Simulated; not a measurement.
# S6PdTa2, LDA: a self-consistent calculation at fixed positions

Program: an electronic-structure code (development build), plane waves with its own PAW datasets. The cell is strained, with displaced atoms. It was generated, and needn't be a real material.

## Input

Lengths are in Å, energies in eV and positions fractional. Keys for the starting density, mixing and convergence are left out.

```yaml
crystal:
  lattice:
    - [0.076106, 3.303545, 0.041772]
    - [5.763502, -1.514691, 0.044052]
    - [-1.609047, 1.500472, -9.011872]
  atoms:
    - { symbol: S, position: [0.024356, 0.757533, 0.754046] }
    - { symbol: S, position: [0.048748, 0.218812, 0.229089] }
    - { symbol: Pd, position: [0.987947, 0.006346, 0.020666] }
    - { symbol: S, position: [0.818183, 0.704101, 0.121639] }
    - { symbol: S, position: [0.223732, 0.311899, 0.880411] }
    - { symbol: Ta, position: [0.255363, 0.929201, 0.287883] }
    - { symbol: Ta, position: [0.63743, 0.071003, 0.718151] }
    - { symbol: S, position: [0.3746, 0.196964, 0.515226] }
    - { symbol: S, position: [0.713925, 0.776385, 0.452707] }
kpoints:
  mp_grid: { grid: [6, 3, 2], shift: [0.5, 0.0, 0.0] }
magnetization:
  spin_polarized: false
scf:
  occupations: { method: fermi_dirac, width: 0.0307 }
  lower_state_search: "off"
hamiltonian:
  pseudopotentials: { kind: paw }
  xc: lda
basis:
  ecutwfc: 420
```

## Result

- Free energy: -31432.5737 eV per cell, -3492.5082 eV per atom (its zero depends on the PAW datasets)
- Energy extrapolated to zero smearing: -31432.5736 eV per cell
- Valence electrons: 80
- k-points at the start of the run: 18
- Spin: not polarised

Electrons near each atom are the smooth valence density's integral over a sphere (radii in Å: S 1.32, Pd 1.40, Ta 1.40). The spheres may overlap, only waves up to 11 Å⁻¹ are summed, and the values aren't ionic charges.

| Atom | Electrons |
|---|---|
| S 1 | 5.27 |
| S 2 | 5.77 |
| Pd 3 | 17.85 |
| S 4 | 5.68 |
| S 5 | 5.43 |
| Ta 6 | 11.74 |
| Ta 7 | 11.19 |
| S 8 | 5.39 |
| S 9 | 5.38 |

Long-wave Fourier components of the smooth valence density, as its integral over the cell times exp(-iG·r), in electrons:

| h k l | d, Å | Re | Im |
|---|---|---|---|
| 0 0 1 | 9.012 | 9.81 | -3.21 |
| 0 1 0 | 5.692 | 34.8 | -0.14 |
| 0 1 -1 | 5.286 | -0.04 | 1.81 |
| 0 0 2 | 4.506 | -2.75 | -2.41 |
| 0 1 1 | 4.447 | 13.4 | -3.88 |
| 0 1 -2 | 3.912 | 0.27 | 2.28 |
| 0 1 2 | 3.246 | 0.44 | -4.00 |
| 1 0 0 | 3.199 | 11.9 | -1.69 |
| 1 0 1 | 3.114 | 9.49 | -5.55 |
| 1 -1 1 | 3.104 | 8.38 | -2.99 |
| 1 -1 0 | 3.074 | 11.7 | -4.07 |
| 0 0 3 | 3.004 | 9.91 | -6.27 |
| 1 0 -1 | 2.923 | 22.6 | 6.29 |
| 0 1 -3 | 2.893 | 10.8 | 5.87 |

This state isn't known to be the ground state.
